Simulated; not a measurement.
# F6BaPb, a composed functional: a self-consistent calculation at fixed positions

Program: an electronic-structure code (development build), plane waves with its own PAW datasets. The cell is strained, with displaced atoms. It was generated, and needn't be a real material.

## Input

Lengths are in Å, energies in eV and positions fractional. Keys for the starting density, mixing and convergence are left out.

```yaml
crystal:
  lattice:
    - [4.935729, -0.064555, 0.066742]
    - [-0.651072, 4.922855, -0.013064]
    - [-0.512662, -0.660834, 4.741659]
  atoms:
    - { symbol: F, position: [0.268028, 0.292702, 0.851931] }
    - { symbol: F, position: [0.880154, 0.257232, 0.268793] }
    - { symbol: F, position: [0.27892, 0.878381, 0.292772] }
    - { symbol: F, position: [0.704739, 0.715598, 0.105749] }
    - { symbol: F, position: [0.723844, 0.123309, 0.731231] }
    - { symbol: F, position: [0.118829, 0.723104, 0.734874] }
    - { symbol: Ba, position: [0.505224, 0.521819, 0.524368] }
    - { symbol: Pb, position: [0.957277, 0.989963, 0.007426] }
kpoints:
  mp_grid: { grid: [4, 4, 4], shift: [0.0, 0.5, 0.5] }
magnetization:
  spin_polarized: false
scf:
  occupations: { method: fermi_dirac, width: 0.0889 }
  lower_state_search: "off"
hamiltonian:
  pseudopotentials: { kind: paw }
  xc: { exchange: r2scan, correlation: pbe }
basis:
  ecutwfc: 500
```

## Result

- Free energy: -22745.5084 eV per cell, -2843.1886 eV per atom (its zero depends on the PAW datasets)
- Energy extrapolated to zero smearing: -22745.5084 eV per cell
- Valence electrons: 66
- k-points at the start of the run: 32
- Spin: not polarised

Electrons near each atom are the smooth valence density's integral over a sphere (radii in Å: F 0.96, Ba 1.40, Pb 1.40). The spheres may overlap, only waves up to 11 Å⁻¹ are summed, and the values aren't ionic charges.

| Atom | Electrons |
|---|---|
| F 1 | 6.76 |
| F 2 | 6.87 |
| F 3 | 6.74 |
| F 4 | 6.87 |
| F 5 | 6.82 |
| F 6 | 6.77 |
| Ba 7 | 7.39 |
| Pb 8 | 12.93 |

Long-wave Fourier components of the smooth valence density, as the integral over the cell of the density times exp(-iG·r), in electrons:

| h k l | d, Å | Re | Im |
|---|---|---|---|
| 0 1 0 | 4.866 | 8.97 | 1.44 |
| 1 0 0 | 4.855 | 8.41 | 2.62 |
| 0 0 1 | 4.748 | 9.25 | 1.93 |
| 1 -1 0 | 3.744 | 6.46 | 4.16 |
| 0 1 -1 | 3.664 | 5.09 | 2.85 |
| 1 0 -1 | 3.601 | 5.57 | 4.28 |
| 1 0 1 | 3.220 | 14.0 | 3.23 |
| 1 1 0 | 3.195 | 14.1 | 1.60 |
| 0 1 1 | 3.183 | 12.6 | -1.42 |
| 1 -1 1 | 2.971 | 14.4 | 2.97 |
| 1 -1 -1 | 2.909 | 13.5 | 1.63 |
| 1 1 -1 | 2.880 | 15.4 | 4.12 |
| 1 1 1 | 2.468 | -22.6 | 1.02 |
| 0 2 0 | 2.433 | -9.65 | -0.57 |

This state isn't known to be the ground state.
